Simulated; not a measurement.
# Te2O8K6, PBE: a self-consistent calculation at fixed positions

Program: an electronic-structure code (development build), plane waves with its own PAW datasets. The cell is a known structure type with other elements put in, then strained and with its atoms displaced. It was generated, and needn't be a real material.

## Input

Lengths are in Å, energies in eV and positions fractional. Keys for the starting density, mixing and convergence are left out.

```yaml
crystal:
  lattice:
    - [6.019445, -0.084773, -0.018033]
    - [-0.096416, 6.75912, -0.007435]
    - [-1.88398, 0.020546, 5.234645]
  atoms:
    - { symbol: Te, position: [0.508822, 0.869743, 0.238172] }
    - { symbol: Te, position: [0.519465, 0.106513, 0.760548] }
    - { symbol: O, position: [0.275857, 0.32206, 0.535218] }
    - { symbol: O, position: [0.73513, 0.328542, 0.973112] }
    - { symbol: O, position: [0.734773, 0.66214, 0.480826] }
    - { symbol: O, position: [0.27812, 0.669406, 0.030612] }
    - { symbol: O, position: [0.311072, 0.106135, 0.003575] }
    - { symbol: O, position: [0.711128, 0.097604, 0.499732] }
    - { symbol: O, position: [0.702277, 0.907147, 0.008432] }
    - { symbol: O, position: [0.307814, 0.911311, 0.506056] }
    - { symbol: K, position: [0.486996, 0.376018, 0.219247] }
    - { symbol: K, position: [0.507207, 0.624269, 0.74971] }
    - { symbol: K, position: [0.991899, 0.120512, 0.253622] }
    - { symbol: K, position: [0.994442, 0.882919, 0.747643] }
    - { symbol: K, position: [0.014449, 0.598504, 0.252312] }
    - { symbol: K, position: [0.999044, 0.39881, 0.757593] }
kpoints:
  mp_grid: { grid: [3, 3, 4], shift: [0.0, 0.0, 0.5] }
magnetization:
  spin_polarized: false
scf:
  occupations: { method: fermi_dirac }
  lower_state_search: "off"
hamiltonian:
  pseudopotentials: { kind: paw }
  xc: pbe
basis:
  ecutwfc: 420
```

## Result

- Free energy: -27721.0399 eV per cell, -1732.5650 eV per atom (its zero depends on the PAW datasets)
- Energy extrapolated to zero smearing: -27720.9787 eV per cell
- Valence electrons: 134
- k-points at the start of the run: 18
- Spin: not polarised

Electrons near each atom are the smooth valence density's integral over a sphere (radii in Å: Te 1.40, O 0.95, K 1.40). The spheres may overlap, only waves up to 11 Å⁻¹ are summed, and the values aren't ionic charges.

| Atom | Electrons |
|---|---|
| Te 1 | 14.46 |
| Te 2 | 14.49 |
| O 3 | 5.65 |
| O 4 | 5.72 |
| O 5 | 5.69 |
| O 6 | 5.75 |
| O 7 | 5.70 |
| O 8 | 5.69 |
| O 9 | 5.82 |
| O 10 | 5.71 |
| K 11 | 8.21 |
| K 12 | 8.17 |
| K 13 | 8.23 |
| K 14 | 8.20 |
| K 15 | 8.03 |
| K 16 | 8.06 |

Long-wave Fourier components of the smooth valence density, as its integral over the cell times exp(-iG·r), in electrons:

| h k l | d, Å | Re | Im |
|---|---|---|---|
| 0 1 0 | 6.757 | 15.8 | 0.25 |
| 1 0 0 | 5.656 | -21.7 | 2.48 |
| 0 0 1 | 5.229 | 2.98 | 0.34 |
| 1 0 -1 | 4.728 | -1.54 | -0.20 |
| 1 -1 0 | 4.397 | -12.8 | 4.00 |
| 1 1 0 | 4.280 | -12.6 | 0.96 |
| 0 1 -1 | 4.140 | -8.68 | -1.87 |
| 0 1 1 | 4.131 | 8.10 | -0.01 |
| 1 -1 -1 | 3.912 | -16.2 | 1.83 |
| 1 1 -1 | 3.836 | 12.9 | 1.70 |
| 0 2 0 | 3.378 | 2.35 | -0.73 |
| 1 0 1 | 3.316 | -4.40 | -0.04 |
| 1 -1 1 | 2.998 | 0.56 | -0.50 |
| 1 1 1 | 2.957 | -0.49 | 1.01 |

This state isn't known to be the ground state.
